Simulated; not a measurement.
# Te2SbAg, a composed functional: a self-consistent calculation at fixed positions

Program: an electronic-structure code (development build), plane waves with its own PAW datasets. The cell matches entry 4111783 of the Crystallography Open Database, at 1.018 times its volume per atom.

## Input

Lengths are in Å, energies in eV and positions fractional. Keys for the starting density, mixing and convergence are left out.

```yaml
crystal:
  lattice:
    - [4.315686, 0.0, 0.0]
    - [0.0, 4.315686, 0.0]
    - [0.0, 0.0, 6.103308]
  atoms:
    - { symbol: Te, position: [0.0, 0.0, 0.0] }
    - { symbol: Te, position: [0.5, 0.5, 0.5] }
    - { symbol: Sb, position: [0.0, 0.0, 0.5] }
    - { symbol: Ag, position: [0.5, 0.5, 0.0] }
kpoints:
  mp_grid: { grid: [4, 4, 3], shift: [0.5, 0.5, 0.0] }
magnetization:
  spin_polarized: false
scf:
  occupations: { method: cold, width: 0.054 }
  lower_state_search: "off"
hamiltonian:
  pseudopotentials: { kind: paw }
  xc: { exchange: { rpbe: 0.22, rpw86: 0.78 }, correlation: pbesol }
basis:
  ecutwfc: 420
```

## Result

- Free energy: -28236.7083 eV per cell, -7059.1771 eV per atom (its zero depends on the PAW datasets)
- Energy extrapolated to zero smearing: -28236.7093 eV per cell
- Valence electrons: 66
- k-points at the start of the run: 6
- Spin: not polarised

Electrons near each atom are the smooth valence density's integral over a sphere (radii in Å: Te 1.40, Sb 1.40, Ag 1.40). The spheres may overlap, only waves up to 11 Å⁻¹ are summed, and the values aren't ionic charges.

| Atom | Electrons |
|---|---|
| Te 1 | 14.06 |
| Te 2 | 14.12 |
| Sb 3 | 12.98 |
| Ag 4 | 17.92 |

Long-wave Fourier components of the smooth valence density, as the integral over the cell of the density times exp(-iG·r), in electrons:

| h k l | d, Å | Re | Im |
|---|---|---|---|
| 0 0 1 | 6.103 | 4.28 | 0.00 |
| 0 1 0 | 4.316 | -4.21 | 0.00 |
| 1 0 0 | 4.316 | -4.21 | 0.00 |
| 0 1 1 | 3.524 | -2.63 | 0.00 |
| 0 1 -1 | 3.524 | -2.63 | 0.00 |
| 1 0 1 | 3.524 | -2.63 | 0.00 |
| 1 0 -1 | 3.524 | -2.63 | 0.00 |
| 0 0 2 | 3.052 | 40.8 | 0.00 |
| 1 1 0 | 3.052 | 40.8 | 0.00 |
| 1 -1 0 | 3.052 | 40.8 | 0.00 |
| 1 1 1 | 2.729 | 3.54 | 0.00 |
| 1 1 -1 | 2.729 | 3.54 | 0.00 |
| 1 -1 1 | 2.729 | 3.54 | 0.00 |
| 1 -1 -1 | 2.729 | 3.54 | 0.00 |

This state isn't known to be the ground state.
